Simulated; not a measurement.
# Y2Ru2N2, r2SCAN: a self-consistent calculation at fixed positions

Program: an electronic-structure code (development build), plane waves with its own PAW datasets. The cell is a known structure type with other elements put in, at an estimated volume. It was generated, and needn't be a real material.

## Input

Lengths are in Å, energies in eV and positions fractional. Keys for the starting density, mixing and convergence are left out.

```yaml
crystal:
  lattice:
    - [3.727223, 0.0, 0.0]
    - [0.0, 3.727223, 0.0]
    - [0.0, 0.0, 7.296027]
  atoms:
    - { symbol: "Y", position: [0.0, 0.0, 0.25] }
    - { symbol: "Y", position: [0.0, 0.0, 0.75] }
    - { symbol: Ru, position: [0.5, 0.5, 0.0] }
    - { symbol: Ru, position: [0.5, 0.5, 0.5] }
    - { symbol: "N", position: [0.0, 0.5, 0.0] }
    - { symbol: "N", position: [0.5, 0.0, 0.5] }
kpoints:
  mp_grid: { grid: [5, 5, 3], shift: [0.0, 0.0, 0.0] }
magnetization:
  spin_polarized: false
scf:
  occupations: { method: fermi_dirac }
  lower_state_search: "off"
hamiltonian:
  pseudopotentials: { kind: paw }
  xc: r2scan
basis:
  ecutwfc: 500
```

## Result

- Free energy: -20275.5623 eV per cell, -3379.2604 eV per atom (its zero depends on the PAW datasets)
- Energy extrapolated to zero smearing: -20275.5057 eV per cell
- Valence electrons: 64
- k-points at the start of the run: 12
- Spin: not polarised

Electrons near each atom are the smooth valence density's integral over a sphere (radii in Å: Y 1.40, Ru 1.40, N 1.02). The spheres may overlap, only waves up to 11 Å⁻¹ are summed, and the values aren't ionic charges.

| Atom | Electrons |
|---|---|
| Y 1 | 8.78 |
| Y 2 | 8.78 |
| Ru 3 | 15.68 |
| Ru 4 | 15.68 |
| N 5 | 5.11 |
| N 6 | 5.11 |

Long-wave Fourier components of the smooth valence density, as its integral over the cell times exp(-iG·r), in electrons:

| h k l | d, Å | Re | Im |
|---|---|---|---|
| 0 1 0 | 3.727 | -9.98 | 0.00 |
| 1 0 0 | 3.727 | -9.98 | 0.00 |
| 0 0 2 | 3.648 | 17.5 | 0.00 |
| 0 1 1 | 3.319 | -7.13 | 0.00 |
| 0 1 -1 | 3.319 | -7.13 | 0.00 |
| 1 0 1 | 3.319 | 7.13 | 0.00 |
| 1 0 -1 | 3.319 | 7.13 | 0.00 |
| 1 1 0 | 2.635 | 19.7 | 0.00 |
| 1 -1 0 | 2.635 | 19.7 | 0.00 |
| 0 1 2 | 2.607 | -25.4 | 0.00 |
| 0 1 -2 | 2.607 | -25.4 | 0.00 |
| 1 0 2 | 2.607 | -25.4 | 0.00 |
| 1 0 -2 | 2.607 | -25.4 | 0.00 |
| 1 1 2 | 2.136 | 1.56 | 0.00 |

This state isn't known to be the ground state.
